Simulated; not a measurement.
# Se2, a composed functional: a self-consistent calculation at fixed positions

Program: an electronic-structure code (development build), plane waves with its own PAW datasets. The system is an isolated atom, molecule or cluster in a periodic box.

## Input

Lengths are in Å, energies in eV and positions fractional. Keys for the starting density, mixing and convergence are left out.

```yaml
crystal:
  lattice:
    - [10.66375, 0.0, 0.0]
    - [0.0, 10.820132, 0.0]
    - [0.0, 0.0, 12.090169]
  atoms:
    - { symbol: Se, position: [0.055331, 0.484037, 0.106832] }
    - { symbol: Se, position: [0.120702, 0.682287, 0.184376] }
kpoints:
  mp_grid: { grid: [1, 1, 1], shift: [0.0, 0.0, 0.0] }
magnetization:
  spin_polarized: false
scf:
  occupations: { method: fermi_dirac }
  lower_state_search: "off"
hamiltonian:
  pseudopotentials: { kind: paw }
  xc: { exchange: { rpbe: 0.81, rpw86: 0.19 }, correlation: lyp }
basis:
  ecutwfc: 420
```

## Result

- Free energy: -10959.4507 eV per cell, -5479.7254 eV per atom (its zero depends on the PAW datasets)
- Energy extrapolated to zero smearing: -10959.3121 eV per cell
- Valence electrons: 32
- k-points at the start of the run: 1
- Spin: not polarised

Electrons near each atom are the smooth valence density's integral over a sphere (radii in Å: Se 1.40). The spheres may overlap, only waves up to 11 Å⁻¹ are summed, and the values aren't ionic charges.

| Atom | Electrons |
|---|---|
| Se 1 | 14.62 |
| Se 2 | 14.62 |

Long-wave Fourier components of the smooth valence density, as its integral over the cell times exp(-iG·r), in electrons:

| h k l | d, Å | Re | Im |
|---|---|---|---|
| 0 0 1 | 12.090 | 18.4 | -23.9 |
| 0 1 0 | 10.820 | -21.7 | 12.5 |
| 1 0 0 | 10.664 | 25.6 | -15.8 |
| 0 1 1 | 8.063 | -2.59 | 19.3 |
| 0 1 -1 | 8.063 | -25.7 | -10.6 |
| 1 0 1 | 7.997 | 2.77 | -26.8 |
| 1 0 -1 | 7.997 | 27.9 | 10.6 |
| 1 1 0 | 7.595 | -9.58 | 17.8 |
| 1 -1 0 | 7.595 | -27.1 | 0.83 |
| 1 1 1 | 6.431 | 5.68 | 12.7 |
| 1 1 -1 | 6.431 | -23.8 | 3.86 |
| 1 -1 1 | 6.431 | -16.6 | 23.0 |
| 1 -1 -1 | 6.431 | -14.5 | -17.7 |
| 0 0 2 | 6.045 | -6.45 | -24.3 |

This state isn't known to be the ground state.
